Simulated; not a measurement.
# B2O6V2, PBE +U: a self-consistent calculation at fixed positions

Program: an electronic-structure code (development build), plane waves with its own PAW datasets. The cell is strained, with displaced atoms. It was generated, and needn't be a real material.

## Input

Lengths are in Å, energies in eV and positions fractional. Keys for the starting density, mixing and convergence are left out.

```yaml
crystal:
  lattice:
    - [2.363601, 4.017335, 0.079177]
    - [-2.339254, 4.003278, 0.006699]
    - [0.067537, -2.621786, 4.855409]
  atoms:
    - { symbol: B, position: [0.277902, 0.246553, 0.752575] }
    - { symbol: B, position: [0.773823, 0.741477, 0.271028] }
    - { symbol: O, position: [0.945532, 0.303214, 0.779119] }
    - { symbol: O, position: [0.53268, 0.967232, 0.749439] }
    - { symbol: O, position: [0.282206, 0.527998, 0.715183] }
    - { symbol: O, position: [0.035433, 0.783641, 0.271131] }
    - { symbol: O, position: [0.44063, 0.052146, 0.280899] }
    - { symbol: O, position: [0.765796, 0.443674, 0.258638] }
    - { symbol: V, position: [0.978318, 0.025256, 0.997081] }
    - { symbol: V, position: [0.501844, 0.48545, 0.498501] }
kpoints:
  mp_grid: { grid: [5, 5, 4], shift: [0.0, 0.5, 0.5] }
magnetization:
  spin_polarized: true
scf:
  occupations: { method: fermi_dirac, width: 0.026 }
hamiltonian:
  pseudopotentials: { kind: paw }
  xc: pbe
  hubbard:
    projectors: all-electron-ortho-atomic
    sites: [{ species: V, l: d, u: 2.78, j: 0.69 }]
basis:
  ecutwfc: 420
```

## Result

- Free energy: -9545.7738 eV per cell, -954.5774 eV per atom (its zero depends on the PAW datasets)
- Energy extrapolated to zero smearing: -9545.7738 eV per cell
- Valence electrons: 68
- k-points at the start of the run: 50
- Spin: collinear
- Total spin moment of the cell: about 4.0 μB

Electrons near each atom are the smooth valence density's integral over a sphere (radii in Å: B 1.15, O 0.95, V 1.40). The spheres may overlap, only waves up to 11 Å⁻¹ are summed, and the values aren't ionic charges. The spin moments are the program's own, from other spheres that don't overlap.

| Atom | Electrons | Spin moment, μB |
|---|---|---|
| B 1 | 5.32 | 0.01 |
| B 2 | 5.08 | 0.01 |
| O 3 | 5.82 | -0.01 |
| O 4 | 6.02 | 0.00 |
| O 5 | 5.96 | -0.01 |
| O 6 | 5.93 | 0.00 |
| O 7 | 5.81 | -0.01 |
| O 8 | 5.95 | 0.00 |
| V 9 | 12.33 | 1.53 |
| V 10 | 12.99 | 1.33 |

Long-wave Fourier components of the smooth valence density, as the integral over the cell of the density times exp(-iG·r), in electrons:

| h k l | d, Å | Re | Im |
|---|---|---|---|
| 0 0 1 | 4.881 | -2.54 | 0.02 |
| 1 0 0 | 3.955 | -0.67 | 1.26 |
| 0 1 0 | 3.884 | -0.69 | -3.73 |
| 1 1 -1 | 3.847 | 0.63 | -1.74 |
| 0 1 -1 | 3.565 | 10.9 | 0.05 |
| 1 1 0 | 3.549 | 10.6 | 0.00 |
| 1 0 -1 | 3.499 | 12.4 | 4.72 |
| 1 0 1 | 2.772 | 22.2 | 0.33 |
| 0 1 1 | 2.693 | 20.6 | -3.51 |
| 1 1 -2 | 2.676 | 18.2 | 2.57 |
| 0 0 2 | 2.441 | -9.59 | 3.23 |
| 0 1 -2 | 2.390 | -0.83 | -3.33 |
| 1 1 1 | 2.389 | 0.05 | -3.62 |
| 1 -1 0 | 2.351 | 4.39 | -0.43 |

This state isn't known to be the ground state.
